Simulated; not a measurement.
# Cl5IrB2, PBE: a self-consistent calculation at fixed positions

Program: an electronic-structure code (development build), plane waves with its own PAW datasets. The cell is a crystal's, with a point defect. It was generated, and needn't be a real material.

## Input

Lengths are in Å, energies in eV and positions fractional. Keys for the starting density, mixing and convergence are left out.

```yaml
crystal:
  lattice:
    - [2.953799, 5.093652, -0.005345]
    - [-3.004162, 5.122729, 0.017332]
    - [-0.02443, 0.007456, 6.455118]
  atoms:
    - { symbol: Cl, position: [0.030675, 0.323805, 0.219208] }
    - { symbol: Cl, position: [0.634306, 0.417306, 0.725691] }
    - { symbol: Cl, position: [0.664691, 0.009358, 0.237151] }
    - { symbol: Ir, position: [0.004388, 0.654147, 0.743346] }
    - { symbol: Cl, position: [0.299686, 0.656134, 0.256244] }
    - { symbol: Cl, position: [0.368725, 0.919221, 0.769061] }
    - { symbol: B, position: [0.323994, 0.348864, 0.270879] }
    - { symbol: B, position: [0.673945, 0.696097, 0.756648] }
kpoints:
  mp_grid: { grid: [4, 4, 3], shift: [0.5, 0.0, 0.5] }
magnetization:
  spin_polarized: false
scf:
  occupations: { method: gaussian, width: 0.1531 }
  lower_state_search: "off"
hamiltonian:
  pseudopotentials: { kind: paw }
  xc: pbe
basis:
  ecutwfc: 420
```

## Result

- Free energy: -17643.6589 eV per cell, -2205.4574 eV per atom (its zero depends on the PAW datasets)
- Energy extrapolated to zero smearing: -17643.5913 eV per cell
- Valence electrons: 58
- k-points at the start of the run: 24
- Spin: not polarised

Electrons near each atom are the smooth valence density's integral over a sphere (radii in Å: Cl 1.28, Ir 1.40, B 1.15). The spheres may overlap, only waves up to 11 Å⁻¹ are summed, and the values aren't ionic charges.

| Atom | Electrons |
|---|---|
| Cl 1 | 6.24 |
| Cl 2 | 6.34 |
| Cl 3 | 6.14 |
| Ir 4 | 15.81 |
| Cl 5 | 6.30 |
| Cl 6 | 6.48 |
| B 7 | 2.92 |
| B 8 | 3.96 |

Long-wave Fourier components of the smooth valence density, as its integral over the cell times exp(-iG·r), in electrons:

| h k l | d, Å | Re | Im |
|---|---|---|---|
| 0 0 1 | 6.455 | 0.38 | 9.09 |
| 0 1 0 | 5.168 | -9.81 | 11.1 |
| 1 0 0 | 5.125 | 5.46 | -1.50 |
| 1 1 0 | 5.108 | -6.87 | 6.84 |
| 0 1 1 | 4.050 | -12.3 | -7.22 |
| 1 0 -1 | 4.024 | 4.69 | -5.72 |
| 0 1 -1 | 4.019 | 15.4 | 6.09 |
| 1 1 1 | 4.010 | -1.08 | -4.89 |
| 1 0 1 | 4.003 | -3.95 | 4.93 |
| 1 1 -1 | 4.001 | -1.75 | 2.14 |
| 0 0 2 | 3.228 | -31.7 | -2.38 |
| 1 -1 0 | 2.979 | -10.9 | -3.27 |
| 1 2 0 | 2.969 | -9.45 | -5.54 |
| 2 1 0 | 2.944 | -10.6 | 5.42 |

This state isn't known to be the ground state.
